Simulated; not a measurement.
# ThPd2Si2, PBE: a self-consistent calculation at fixed positions

Program: an electronic-structure code (development build), plane waves with its own PAW datasets. The cell is a known structure type with other elements put in, at an estimated volume. It was generated, and needn't be a real material.

## Input

Lengths are in Å, energies in eV and positions fractional. Keys for the starting density, mixing and convergence are left out.

```yaml
crystal:
  lattice:
    - [0.0, 4.200091, 0.0]
    - [4.200091, 0.0, 0.0]
    - [2.100046, 2.100046, -4.842942]
  atoms:
    - { symbol: Th, position: [0.0, 0.0, 0.0] }
    - { symbol: Pd, position: [0.75, 0.25, 0.5] }
    - { symbol: Pd, position: [0.25, 0.75, 0.5] }
    - { symbol: Si, position: [0.375, 0.375, 0.25] }
    - { symbol: Si, position: [0.625, 0.625, 0.75] }
kpoints:
  mp_grid: { grid: [5, 5, 4], shift: [0.0, 0.0, 0.5] }
magnetization:
  spin_polarized: false
scf:
  occupations: { method: fermi_dirac }
  lower_state_search: "off"
hamiltonian:
  pseudopotentials: { kind: paw }
  xc: pbe
basis:
  ecutwfc: 420
```

## Result

- Free energy: -28455.4964 eV per cell, -5691.0993 eV per atom (its zero depends on the PAW datasets)
- Energy extrapolated to zero smearing: -28455.4544 eV per cell
- Valence electrons: 56
- k-points at the start of the run: 30
- Spin: not polarised

Electrons near each atom are the smooth valence density's integral over a sphere (radii in Å: Th 1.40, Pd 1.40, Si 1.40). The spheres may overlap, only waves up to 11 Å⁻¹ are summed, and the values aren't ionic charges.

| Atom | Electrons |
|---|---|
| Th 1 | 8.54 |
| Pd 2 | 17.68 |
| Pd 3 | 17.68 |
| Si 4 | 3.81 |
| Si 5 | 3.81 |

Long-wave Fourier components of the smooth valence density, as its integral over the cell times exp(-iG·r), in electrons:

| h k l | d, Å | Re | Im |
|---|---|---|---|
| 0 0 1 | 4.843 | -22.6 | 0.00 |
| 0 1 0 | 3.853 | 3.12 | 0.00 |
| 0 1 1 | 3.853 | 3.12 | 0.00 |
| 1 0 0 | 3.853 | 3.12 | 0.00 |
| 1 0 1 | 3.853 | 3.12 | 0.00 |
| 1 1 1 | 2.970 | -17.4 | 0.00 |
| 1 -1 0 | 2.970 | -17.4 | 0.00 |
| 0 1 2 | 2.560 | 3.40 | 0.00 |
| 0 1 -1 | 2.560 | 3.40 | 0.00 |
| 1 0 2 | 2.560 | 3.40 | 0.00 |
| 1 0 -1 | 2.560 | 3.40 | 0.00 |
| 1 1 2 | 2.532 | 22.4 | 0.00 |
| 1 -1 1 | 2.532 | 22.4 | 0.00 |
| 1 -1 -1 | 2.532 | 22.4 | 0.00 |

This state isn't known to be the ground state.
